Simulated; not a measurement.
# Y2Na2S4, r2SCAN: a self-consistent calculation at fixed positions

Program: an electronic-structure code (development build), plane waves with its own PAW datasets. The cell is disordered. It was generated, and needn't be a real material.

## Input

Lengths are in Å, energies in eV and positions fractional. Keys for the starting density, mixing and convergence are left out.

```yaml
crystal:
  lattice:
    - [5.145889, 0.506291, -1.285206]
    - [0.890895, 5.800293, 0.389198]
    - [3.192272, -0.85937, 6.078776]
  atoms:
    - { symbol: "Y", position: [0.4088, 0.994601, 0.820898] }
    - { symbol: "Y", position: [0.183838, 0.56199, 0.165136] }
    - { symbol: Na, position: [0.702921, 0.194307, 0.38832] }
    - { symbol: Na, position: [0.804132, 0.340336, 0.916795] }
    - { symbol: S, position: [0.635168, 0.82089, 0.162539] }
    - { symbol: S, position: [0.389208, 0.491537, 0.71934] }
    - { symbol: S, position: [0.984966, 0.775828, 0.708293] }
    - { symbol: S, position: [0.691901, 0.665435, 0.48026] }
kpoints:
  mp_grid: { grid: [4, 3, 3], shift: [0.0, 0.5, 0.5] }
magnetization:
  spin_polarized: false
scf:
  occupations: { method: fermi_dirac }
  lower_state_search: "off"
hamiltonian:
  pseudopotentials: { kind: paw }
  xc: r2scan
basis:
  ecutwfc: 500
```

## Result

- Free energy: -14323.8055 eV per cell, -1790.4757 eV per atom (its zero depends on the PAW datasets)
- Energy extrapolated to zero smearing: -14323.7129 eV per cell
- Valence electrons: 64
- k-points at the start of the run: 19
- Spin: not polarised

Electrons near each atom are the smooth valence density's integral over a sphere (radii in Å: Y 1.40, Na 1.40, S 1.32). The spheres may overlap, only waves up to 11 Å⁻¹ are summed, and the values aren't ionic charges.

| Atom | Electrons |
|---|---|
| Y 1 | 8.71 |
| Y 2 | 8.67 |
| Na 3 | 8.26 |
| Na 4 | 8.30 |
| S 5 | 5.26 |
| S 6 | 5.32 |
| S 7 | 5.24 |
| S 8 | 5.28 |

Long-wave Fourier components of the smooth valence density, as the integral over the cell of the density times exp(-iG·r), in electrons:

| h k l | d, Å | Re | Im |
|---|---|---|---|
| 0 0 1 | 6.740 | 4.76 | 4.25 |
| 0 1 0 | 5.726 | -5.22 | 2.30 |
| 1 0 0 | 5.058 | -6.60 | 8.51 |
| 1 0 1 | 4.573 | 6.65 | -8.56 |
| 0 1 -1 | 4.467 | -2.82 | -5.26 |
| 1 1 0 | 4.311 | 1.27 | 4.22 |
| 0 1 1 | 4.267 | -1.58 | 2.55 |
| 1 1 1 | 3.924 | 3.93 | -5.61 |
| 1 0 -1 | 3.667 | -1.34 | -3.75 |
| 1 -1 0 | 3.422 | -15.3 | 1.06 |
| 1 1 -1 | 3.396 | -10.0 | -5.41 |
| 0 0 2 | 3.370 | -5.83 | 7.49 |
| 1 -1 1 | 3.302 | 2.90 | 3.68 |
| 1 0 2 | 3.153 | -11.2 | 6.77 |

This state isn't known to be the ground state.
